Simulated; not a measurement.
# Pb2Cl4Zn2, r2SCAN: a self-consistent calculation at fixed positions

Program: an electronic-structure code (development build), plane waves with its own PAW datasets. The cell is a known structure type with other elements put in, then strained and with its atoms displaced. It was generated, and needn't be a real material.

## Input

Lengths are in Å, energies in eV and positions fractional. Keys for the starting density, mixing and convergence are left out.

```yaml
crystal:
  lattice:
    - [0.000134, 6.238132, 0.023001]
    - [6.300354, 0.000134, 0.041079]
    - [3.109165, 3.096132, -6.234761]
  atoms:
    - { symbol: Pb, position: [0.472483, 0.515592, 0.000343] }
    - { symbol: Pb, position: [0.205064, 0.726263, 0.511035] }
    - { symbol: Cl, position: [0.375999, 0.364796, 0.771452] }
    - { symbol: Cl, position: [0.63079, 0.095071, 0.239878] }
    - { symbol: Cl, position: [0.863955, 0.887653, 0.759545] }
    - { symbol: Cl, position: [0.130925, 0.659583, 0.259003] }
    - { symbol: Zn, position: [0.979511, 0.025278, 0.005506] }
    - { symbol: Zn, position: [0.726572, 0.25063, 0.522259] }
kpoints:
  mp_grid: { grid: [3, 3, 3], shift: [0.5, 0.0, 0.0] }
magnetization:
  spin_polarized: false
scf:
  occupations: { method: fermi_dirac }
  lower_state_search: "off"
hamiltonian:
  pseudopotentials: { kind: paw }
  xc: r2scan
basis:
  ecutwfc: 500
```

## Result

- Free energy: -34828.3538 eV per cell, -4353.5442 eV per atom (its zero depends on the PAW datasets)
- Energy extrapolated to zero smearing: -34828.3004 eV per cell
- Valence electrons: 80
- k-points at the start of the run: 14
- Spin: not polarised

Electrons near each atom are the smooth valence density's integral over a sphere (radii in Å: Pb 1.40, Cl 1.28, Zn 1.40). The spheres may overlap, only waves up to 11 Å⁻¹ are summed, and the values aren't ionic charges.

| Atom | Electrons |
|---|---|
| Pb 1 | 11.90 |
| Pb 2 | 11.99 |
| Cl 3 | 6.26 |
| Cl 4 | 6.21 |
| Cl 5 | 6.22 |
| Cl 6 | 6.34 |
| Zn 7 | 11.00 |
| Zn 8 | 10.97 |

Long-wave Fourier components of the smooth valence density, as its integral over the cell times exp(-iG·r), in electrons:

| h k l | d, Å | Re | Im |
|---|---|---|---|
| 0 0 1 | 6.266 | 1.26 | 1.88 |
| 0 1 0 | 5.659 | -0.14 | 0.87 |
| 1 0 0 | 5.601 | 0.71 | -0.46 |
| 0 1 1 | 5.599 | 4.00 | -3.42 |
| 1 0 1 | 5.568 | -3.81 | -0.61 |
| 1 -1 0 | 4.433 | -0.54 | 3.25 |
| 1 1 1 | 4.433 | 0.19 | -3.19 |
| 1 1 0 | 3.644 | 35.5 | 22.7 |
| 1 -1 1 | 3.626 | 36.2 | 22.6 |
| 1 -1 -1 | 3.612 | 35.7 | -7.47 |
| 1 1 2 | 3.594 | 33.5 | -15.9 |
| 0 1 -1 | 3.503 | -0.17 | 0.53 |
| 1 0 -1 | 3.483 | -0.23 | -0.48 |
| 0 1 2 | 3.461 | -4.01 | -3.30 |

This state isn't known to be the ground state.
